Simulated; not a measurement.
# CsGa3, r2SCAN: a self-consistent calculation at fixed positions

Program: an electronic-structure code (development build), plane waves with its own PAW datasets. The system is an isolated atom, molecule or cluster in a periodic box.

## Input

Lengths are in Å, energies in eV and positions fractional. Keys for the starting density, mixing and convergence are left out.

```yaml
crystal:
  lattice:
    - [15.954742, 0.0, 0.0]
    - [0.0, 15.954742, 0.0]
    - [0.0, 0.0, 15.954742]
  atoms:
    - { symbol: Cs, position: [0.5, 0.5, 0.5] }
    - { symbol: Ga, position: [0.368010056, 0.553129192, 0.635414463] }
    - { symbol: Ga, position: [0.553129192, 0.368010056, 0.364585537] }
    - { symbol: Ga, position: [0.446870808, 0.631989944, 0.364585537] }
kpoints:
  mp_grid: { grid: [1, 1, 1], shift: [0.0, 0.0, 0.0] }
magnetization:
  spin_polarized: false
scf:
  occupations: { method: gaussian, width: 0.0211 }
  lower_state_search: "off"
hamiltonian:
  pseudopotentials: { kind: paw }
  xc: r2scan
basis:
  ecutwfc: 500
```

## Result

- Free energy: -17048.1233 eV per cell, -4262.0308 eV per atom (its zero depends on the PAW datasets)
- Energy extrapolated to zero smearing: -17048.1233 eV per cell
- Valence electrons: 48
- k-points at the start of the run: 1
- Spin: not polarised

Electrons near each atom are the smooth valence density's integral over a sphere (radii in Å: Cs 1.40, Ga 1.40). The spheres may overlap, only waves up to 11 Å⁻¹ are summed, and the values aren't ionic charges.

| Atom | Electrons |
|---|---|
| Cs 1 | 6.73 |
| Ga 2 | 11.56 |
| Ga 3 | 11.56 |
| Ga 4 | 11.53 |

Long-wave Fourier components of the smooth valence density, as its integral over the cell times exp(-iG·r), in electrons:

| h k l | d, Å | Re | Im |
|---|---|---|---|
| 0 0 1 | 15.955 | -33.8 | -9.68 |
| 0 1 0 | 15.955 | -37.9 | 4.26 |
| 1 0 0 | 15.955 | -41.3 | -9.49 |
| 0 1 1 | 11.282 | 23.9 | 1.05 |
| 0 1 -1 | 11.282 | 30.2 | -6.76 |
| 1 0 1 | 11.282 | 36.3 | 17.7 |
| 1 0 -1 | 11.282 | 22.3 | -5.43 |
| 1 1 0 | 11.282 | 41.4 | 6.02 |
| 1 -1 0 | 11.282 | 23.0 | 11.6 |
| 1 1 1 | 9.211 | -33.8 | -12.1 |
| 1 1 -1 | 9.211 | -24.9 | 4.45 |
| 1 -1 1 | 9.211 | -25.9 | -11.4 |
| 1 -1 -1 | 9.211 | -8.62 | -3.73 |
| 0 0 2 | 7.977 | 2.63 | 12.0 |

This state isn't known to be the ground state.
